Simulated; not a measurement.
# Mn2Al4S7, r2SCAN: a self-consistent calculation at fixed positions

Program: an electronic-structure code (development build), plane waves with its own PAW datasets. The cell is a crystal's, with a point defect. It was generated, and needn't be a real material.

## Input

Lengths are in Å, energies in eV and positions fractional. Keys for the starting density, mixing and convergence are left out.

```yaml
crystal:
  lattice:
    - [-0.011971, 5.218784, 5.157042]
    - [5.150699, -0.013423, 5.158495]
    - [5.104907, 5.174444, 0.032369]
  atoms:
    - { symbol: Mn, position: [0.985017, 0.01566, 0.005362] }
    - { symbol: Mn, position: [0.256757, 0.254781, 0.236672] }
    - { symbol: Al, position: [0.592989, 0.633534, 0.668771] }
    - { symbol: Al, position: [0.142776, 0.624005, 0.618823] }
    - { symbol: Al, position: [0.616015, 0.643756, 0.12684] }
    - { symbol: Al, position: [0.605525, 0.123871, 0.648691] }
    - { symbol: S, position: [0.380769, 0.384586, 0.392223] }
    - { symbol: S, position: [0.377116, 0.89419, 0.870638] }
    - { symbol: S, position: [0.379817, 0.372848, 0.878052] }
    - { symbol: S, position: [0.862107, 0.415634, 0.849364] }
    - { symbol: S, position: [0.858682, 0.876593, 0.87984] }
    - { symbol: S, position: [0.385333, 0.844878, 0.404352] }
    - { symbol: S, position: [0.866634, 0.879497, 0.404225] }
kpoints:
  mp_grid: { grid: [3, 3, 3], shift: [0.0, 0.5, 0.5] }
magnetization:
  spin_polarized: false
scf:
  occupations: { method: fermi_dirac }
  lower_state_search: "off"
hamiltonian:
  pseudopotentials: { kind: paw }
  xc: r2scan
basis:
  ecutwfc: 500
```

## Result

- Free energy: -16315.6138 eV per cell, -1255.0472 eV per atom (its zero depends on the PAW datasets)
- Energy extrapolated to zero smearing: -16315.4749 eV per cell
- Valence electrons: 84
- k-points at the start of the run: 14
- Spin: not polarised

Electrons near each atom are the smooth valence density's integral over a sphere (radii in Å: Mn 1.40, Al 1.40, S 1.32). The spheres may overlap, only waves up to 11 Å⁻¹ are summed, and the values aren't ionic charges.

| Atom | Electrons |
|---|---|
| Mn 1 | 14.38 |
| Mn 2 | 14.34 |
| Al 3 | 2.05 |
| Al 4 | 2.03 |
| Al 5 | 1.89 |
| Al 6 | 2.03 |
| S 7 | 5.40 |
| S 8 | 5.49 |
| S 9 | 5.56 |
| S 10 | 5.41 |
| S 11 | 5.40 |
| S 12 | 5.43 |
| S 13 | 5.36 |

Long-wave Fourier components of the smooth valence density, as its integral over the cell times exp(-iG·r), in electrons:

| h k l | d, Å | Re | Im |
|---|---|---|---|
| 0 1 0 | 5.981 | 13.0 | -7.22 |
| 1 0 0 | 5.978 | 4.68 | -12.3 |
| 1 1 1 | 5.960 | 12.4 | 5.38 |
| 0 0 1 | 5.910 | 13.9 | -5.11 |
| 1 0 1 | 5.203 | -0.55 | 4.63 |
| 1 1 0 | 5.141 | -0.72 | 5.69 |
| 0 1 1 | 5.133 | -0.14 | -6.95 |
| 1 -1 0 | 3.675 | 26.5 | 2.33 |
| 2 1 1 | 3.668 | 26.6 | 0.29 |
| 0 1 -1 | 3.646 | 19.9 | -2.78 |
| 1 2 1 | 3.645 | 19.5 | -2.13 |
| 1 1 2 | 3.634 | 19.7 | 2.32 |
| 1 0 -1 | 3.621 | 26.0 | 0.86 |
| 2 0 1 | 3.143 | 7.36 | 13.0 |

This state isn't known to be the ground state.
